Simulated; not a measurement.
# Ir2Ho2Sn8, a composed functional: a self-consistent calculation at fixed positions

Program: an electronic-structure code (development build), plane waves with its own PAW datasets. The cell is a known structure type with other elements put in, then strained and with its atoms displaced. It was generated, and needn't be a real material.

## Input

Lengths are in Å, energies in eV and positions fractional. Keys for the starting density, mixing and convergence are left out.

```yaml
crystal:
  lattice:
    - [-0.158058, 6.778835, 0.064559]
    - [6.732849, -0.158058, -0.041797]
    - [3.323371, 3.254822, -5.858762]
  atoms:
    - { symbol: Ir, position: [0.245454, 0.24936, 0.490788] }
    - { symbol: Ir, position: [0.744826, 0.750192, 0.497297] }
    - { symbol: Ho, position: [0.000753, 0.996609, 0.012455] }
    - { symbol: Ho, position: [0.505541, 0.498044, 0.003913] }
    - { symbol: Sn, position: [0.719939, 0.533068, 0.250251] }
    - { symbol: Sn, position: [0.526094, 0.02051, 0.2576] }
    - { symbol: Sn, position: [0.038285, 0.213418, 0.260579] }
    - { symbol: Sn, position: [0.213972, 0.718123, 0.264329] }
    - { symbol: Sn, position: [0.793785, 0.289417, 0.738489] }
    - { symbol: Sn, position: [0.972542, 0.781828, 0.748369] }
    - { symbol: Sn, position: [0.470813, 0.967735, 0.729744] }
    - { symbol: Sn, position: [0.280266, 0.483528, 0.733599] }
kpoints:
  mp_grid: { grid: [3, 3, 3], shift: [0.5, 0.5, 0.5] }
magnetization:
  spin_polarized: false
scf:
  occupations: { method: gaussian, width: 0.0102 }
  lower_state_search: "off"
hamiltonian:
  pseudopotentials: { kind: paw }
  xc:
    exchange: { pbe: { weight: 1.0, kappa: 0.73, mu: 0.1057 } }
    correlation: pbesol
basis:
  ecutwfc: 420
```

## Result

- Free energy: -93368.8279 eV per cell, -7780.7357 eV per atom (its zero depends on the PAW datasets)
- Energy extrapolated to zero smearing: -93368.8236 eV per cell
- Valence electrons: 188
- k-points at the start of the run: 14
- Spin: not polarised

Electrons near each atom are the smooth valence density's integral over a sphere (radii in Å: Ir 1.40, Ho 1.40, Sn 1.40). The spheres may overlap, only waves up to 11 Å⁻¹ are summed, and the values aren't ionic charges.

| Atom | Electrons |
|---|---|
| Ir 1 | 15.90 |
| Ir 2 | 15.89 |
| Ho 3 | 19.28 |
| Ho 4 | 19.28 |
| Sn 5 | 12.33 |
| Sn 6 | 12.32 |
| Sn 7 | 12.34 |
| Sn 8 | 12.30 |
| Sn 9 | 12.26 |
| Sn 10 | 12.33 |
| Sn 11 | 12.26 |
| Sn 12 | 12.30 |

Long-wave Fourier components of the smooth valence density, as its integral over the cell times exp(-iG·r), in electrons:

| h k l | d, Å | Re | Im |
|---|---|---|---|
| 1 0 0 | 5.914 | 1.22 | -0.60 |
| 0 0 1 | 5.869 | 1.13 | -3.11 |
| 0 1 1 | 5.866 | -1.62 | -1.75 |
| 1 0 1 | 5.819 | -0.09 | 2.13 |
| 0 1 0 | 5.807 | -0.16 | 2.43 |
| 1 -1 0 | 4.888 | 34.6 | 0.08 |
| 1 1 1 | 4.665 | 35.0 | 1.38 |
| 1 -1 -1 | 3.797 | 10.6 | 0.96 |
| 1 -1 1 | 3.716 | 8.75 | -7.50 |
| 1 1 0 | 3.660 | 6.92 | -2.51 |
| 1 1 2 | 3.644 | 8.08 | -2.57 |
| 1 0 -1 | 3.416 | 1.53 | 1.90 |
| 0 1 2 | 3.400 | -0.02 | -2.43 |
| 2 0 1 | 3.386 | 23.1 | -0.05 |

This state isn't known to be the ground state.
